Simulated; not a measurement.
# Zr2Se2Sb2, a composed functional: a self-consistent calculation at fixed positions

Program: an electronic-structure code (development build), plane waves with its own PAW datasets. The cell is a known structure type with other elements put in, then strained and with its atoms displaced. It was generated, and needn't be a real material.

## Input

Lengths are in Å, energies in eV and positions fractional. Keys for the starting density, mixing and convergence are left out.

```yaml
crystal:
  lattice:
    - [3.789294, -0.015182, -0.015498]
    - [-0.015182, 3.870041, 0.012667]
    - [-0.034274, 0.028013, 8.567611]
  atoms:
    - { symbol: Zr, position: [0.00593, 0.507497, 0.278579] }
    - { symbol: Zr, position: [0.485951, 0.999614, 0.722861] }
    - { symbol: Se, position: [0.001999, 0.505496, 0.626359] }
    - { symbol: Se, position: [0.501814, 0.994425, 0.381557] }
    - { symbol: Sb, position: [0.004857, 0.978466, 0.003149] }
    - { symbol: Sb, position: [0.500724, 0.506595, 0.002995] }
kpoints:
  mp_grid: { grid: [5, 5, 2], shift: [0.0, 0.0, 0.0] }
magnetization:
  spin_polarized: false
scf:
  occupations: { method: fermi_dirac }
  lower_state_search: "off"
hamiltonian:
  pseudopotentials: { kind: paw }
  xc: { exchange: r2scan, correlation: pbe }
basis:
  ecutwfc: 500
```

## Result

- Free energy: -32346.4267 eV per cell, -5391.0711 eV per atom (its zero depends on the PAW datasets)
- Energy extrapolated to zero smearing: -32346.3772 eV per cell
- Valence electrons: 86
- k-points at the start of the run: 26
- Spin: not polarised

Electrons near each atom are the smooth valence density's integral over a sphere (radii in Å: Zr 1.40, Se 1.40, Sb 1.40). The spheres may overlap, only waves up to 11 Å⁻¹ are summed, and the values aren't ionic charges.

| Atom | Electrons |
|---|---|
| Zr 1 | 9.91 |
| Zr 2 | 9.91 |
| Se 3 | 15.22 |
| Se 4 | 15.21 |
| Sb 5 | 13.55 |
| Sb 6 | 13.55 |

Long-wave Fourier components of the smooth valence density, as its integral over the cell times exp(-iG·r), in electrons:

| h k l | d, Å | Re | Im |
|---|---|---|---|
| 0 0 1 | 8.567 | 2.17 | 0.02 |
| 0 0 2 | 4.284 | 8.04 | -0.78 |
| 0 1 0 | 3.870 | -0.08 | 3.13 |
| 1 0 0 | 3.789 | 0.02 | -1.23 |
| 0 1 1 | 3.535 | -0.10 | -1.91 |
| 0 1 -1 | 3.518 | -0.77 | 4.12 |
| 1 0 -1 | 3.476 | -0.20 | -3.20 |
| 1 0 1 | 3.455 | 0.89 | 3.02 |
| 0 1 2 | 2.881 | 0.92 | 18.8 |
| 0 1 -2 | 2.862 | 0.98 | -16.2 |
| 0 0 3 | 2.856 | 36.5 | -2.11 |
| 1 0 -2 | 2.849 | -0.69 | 17.9 |
| 1 0 2 | 2.827 | -1.39 | -16.9 |
| 1 -1 0 | 2.718 | -14.4 | -1.31 |

This state isn't known to be the ground state.
